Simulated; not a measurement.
# V2Zr2Si2, PBE0: a self-consistent calculation at fixed positions

Program: an electronic-structure code (development build), plane waves with its own PAW datasets. The cell matches entry 9008332 of the Crystallography Open Database, at 1.006 times its volume per atom.

## Input

Lengths are in Å, energies in eV and positions fractional. Keys for the starting density, mixing and convergence are left out.

```yaml
crystal:
  lattice:
    - [3.701741, 0.0, 0.0]
    - [0.0, 3.701741, 0.0]
    - [0.0, 0.0, 7.225158]
  atoms:
    - { symbol: V, position: [0.0, 0.0, 0.0] }
    - { symbol: V, position: [0.5, 0.5, 0.0] }
    - { symbol: Zr, position: [0.5, 0.0, 0.64] }
    - { symbol: Zr, position: [0.0, 0.5, 0.36] }
    - { symbol: Si, position: [0.5, 0.0, 0.255] }
    - { symbol: Si, position: [0.0, 0.5, 0.745] }
kpoints:
  mp_grid: { grid: [3, 3, 2], shift: [0, 0, 0] }
magnetization:
  spin_polarized: false
scf:
  occupations: { method: fermi_dirac }
hamiltonian:
  pseudopotentials: { kind: paw }
  xc: pbe0
basis:
  ecutwfc: 420
```

## Result

The hybrid ran on the mesh above. Its free energy and density were then corrected to a 5×5×3 mesh, by adding the change that a PBE run showed between the two meshes.

- Free energy: -15471.7775 eV per cell, -2578.6296 eV per atom (its zero depends on the PAW datasets)
- Valence electrons: 58
- k-points at the start of the run: 6
- Spin: not polarised

Electrons near each atom are the smooth valence density's integral over a sphere (radii in Å: V 1.40, Zr 1.40, Si 1.40). The spheres may overlap, only waves up to 11 Å⁻¹ are summed, and the values aren't ionic charges.

| Atom | Electrons |
|---|---|
| V 1 | 12.33 |
| V 2 | 12.33 |
| Zr 3 | 10.04 |
| Zr 4 | 10.04 |
| Si 5 | 3.74 |
| Si 6 | 3.74 |

Long-wave Fourier components of the smooth valence density, as its integral over the cell times exp(-iG·r), in electrons:

| h k l | d, Å | Re | Im |
|---|---|---|---|
| 0 0 1 | 7.225 | 10.3 | 0.00 |
| 0 0 2 | 3.613 | 12.8 | 0.00 |
| 0 1 1 | 3.295 | 0.00 | 7.27 |
| 0 1 -1 | 3.295 | 0.00 | -7.27 |
| 1 0 1 | 3.295 | 0.00 | -7.27 |
| 1 0 -1 | 3.295 | 0.00 | 7.27 |
| 1 1 0 | 2.618 | 3.63 | 0.00 |
| 1 -1 0 | 2.618 | 3.63 | 0.00 |
| 0 1 2 | 2.585 | 0.00 | -9.30 |
| 0 1 -2 | 2.585 | 0.00 | 9.30 |
| 1 0 2 | 2.585 | 0.00 | 9.30 |
| 1 0 -2 | 2.585 | 0.00 | -9.30 |
| 1 1 1 | 2.461 | 19.6 | 0.00 |
| 1 1 -1 | 2.461 | 19.6 | 0.00 |

This state isn't known to be the ground state.
